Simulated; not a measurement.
# Cs2IrCl6, LDA with spin-orbit coupling: a self-consistent calculation at fixed positions

Program: an electronic-structure code (development build), plane waves with its own PAW datasets. The cell is a known structure type with other elements put in, at an estimated volume. It was generated, and needn't be a real material.

## Input

Lengths are in Å, energies in eV and positions fractional. Keys for the starting density, mixing and convergence are left out.

```yaml
crystal:
  lattice:
    - [0.0, 5.084438, 5.084438]
    - [5.084438, 0.0, 5.084438]
    - [5.084438, 5.084438, 0.0]
  atoms:
    - { symbol: Cs, position: [0.25, 0.25, 0.25] }
    - { symbol: Cs, position: [0.75, 0.75, 0.75] }
    - { symbol: Ir, position: [0.0, 0.0, 0.0] }
    - { symbol: Cl, position: [0.76, 0.24, 0.24] }
    - { symbol: Cl, position: [0.24, 0.76, 0.24] }
    - { symbol: Cl, position: [0.24, 0.76, 0.76] }
    - { symbol: Cl, position: [0.76, 0.24, 0.76] }
    - { symbol: Cl, position: [0.24, 0.24, 0.76] }
    - { symbol: Cl, position: [0.76, 0.76, 0.24] }
kpoints:
  mp_grid: { grid: [3, 3, 3], shift: [0.0, 0.0, 0.0] }
magnetization:
  noncollinear: true
  spin_orbit: true
scf:
  occupations: { method: fermi_dirac }
hamiltonian:
  pseudopotentials: { kind: paw_fr }
  xc: lda
basis:
  ecutwfc: 420
```

## Result

- Free energy: -28987.3753 eV per cell, -3220.8195 eV per atom (its zero depends on the PAW datasets)
- Energy extrapolated to zero smearing: -28987.3023 eV per cell
- Valence electrons: 77
- k-points at the start of the run: 4
- Spin: spinor wavefunctions, with every site's spin moment under 0.01 μB

Electrons near each atom are the smooth valence density's integral over a sphere (radii in Å: Cs 1.40, Ir 1.40, Cl 1.28). The spheres may overlap, only waves up to 11 Å⁻¹ are summed, and the values aren't ionic charges.

| Atom | Electrons |
|---|---|
| Cs 1 | 6.67 |
| Cs 2 | 6.67 |
| Ir 3 | 15.68 |
| Cl 4 | 6.14 |
| Cl 5 | 6.14 |
| Cl 6 | 6.14 |
| Cl 7 | 6.14 |
| Cl 8 | 6.14 |
| Cl 9 | 6.14 |

Long-wave Fourier components of the smooth valence density, as its integral over the cell times exp(-iG·r), in electrons:

| h k l | d, Å | Re | Im |
|---|---|---|---|
| 0 0 1 | 5.871 | 16.6 | 0.00 |
| 0 1 0 | 5.871 | 16.6 | 0.00 |
| 1 0 0 | 5.871 | 16.6 | 0.00 |
| 1 1 1 | 5.871 | 16.6 | 0.00 |
| 0 1 1 | 5.084 | 13.0 | 0.00 |
| 1 0 1 | 5.084 | 13.0 | 0.00 |
| 1 1 0 | 5.084 | 13.0 | 0.00 |
| 0 1 -1 | 3.595 | 10.9 | 0.00 |
| 1 0 -1 | 3.595 | 10.9 | 0.00 |
| 1 1 2 | 3.595 | 10.9 | 0.00 |
| 1 -1 0 | 3.595 | 10.9 | 0.00 |
| 1 2 1 | 3.595 | 10.9 | 0.00 |
| 2 1 1 | 3.595 | 10.9 | 0.00 |
| 0 1 2 | 3.066 | 9.53 | 0.00 |

This state isn't known to be the ground state.
